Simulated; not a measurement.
# CaO, r2SCAN: a self-consistent calculation at fixed positions

Program: an electronic-structure code (development build), plane waves with its own PAW datasets. The cell matches entry 9006713 of the Crystallography Open Database, at 0.998 times its volume per atom.

## Input

Lengths are in Å, energies in eV and positions fractional. Keys for the starting density, mixing and convergence are left out.

```yaml
crystal:
  lattice:
    - [0.0, 2.4079525, 2.4079525]
    - [2.4079525, 0.0, 2.4079525]
    - [2.4079525, 2.4079525, 0.0]
  atoms:
    - { symbol: Ca, position: [0.0, 0.0, 0.0] }
    - { symbol: O, position: [0.5, 0.5, 0.5] }
kpoints:
  mp_grid: { grid: [6, 6, 6], shift: [0.0, 0.0, 0.0] }
magnetization:
  spin_polarized: false
scf:
  occupations: { method: fermi_dirac, width: 0.0168 }
  lower_state_search: "off"
hamiltonian:
  pseudopotentials: { kind: paw }
  xc: r2scan
basis:
  ecutwfc: 500
```

## Result

- Free energy: -2394.0924 eV per cell, -1197.0462 eV per atom (its zero depends on the PAW datasets)
- Energy extrapolated to zero smearing: -2394.0924 eV per cell
- Valence electrons: 16
- k-points at the start of the run: 16
- Spin: not polarised

Electrons near each atom are the smooth valence density's integral over a sphere (radii in Å: Ca 1.40, O 0.95). The spheres may overlap, only waves up to 11 Å⁻¹ are summed, and the values aren't ionic charges.

| Atom | Electrons |
|---|---|
| Ca 1 | 8.63 |
| O 2 | 5.70 |

Long-wave Fourier components of the smooth valence density, as its integral over the cell times exp(-iG·r), in electrons:

| h k l | d, Å | Re | Im |
|---|---|---|---|
| 0 0 1 | 2.780 | 0.93 | 0.00 |
| 0 1 0 | 2.780 | 0.93 | 0.00 |
| 1 0 0 | 2.780 | 0.93 | 0.00 |
| 1 1 1 | 2.780 | 0.93 | 0.00 |
| 0 1 1 | 2.408 | 8.45 | 0.00 |
| 1 0 1 | 2.408 | 8.45 | 0.00 |
| 1 1 0 | 2.408 | 8.45 | 0.00 |
| 0 1 -1 | 1.703 | 4.96 | 0.00 |
| 1 0 -1 | 1.703 | 4.96 | 0.00 |
| 1 1 2 | 1.703 | 4.96 | 0.00 |
| 1 2 1 | 1.703 | 4.96 | 0.00 |
| 1 -1 0 | 1.703 | 4.96 | 0.00 |
| 2 1 1 | 1.703 | 4.96 | 0.00 |
| 0 1 2 | 1.452 | 0.22 | 0.00 |

This state isn't known to be the ground state.
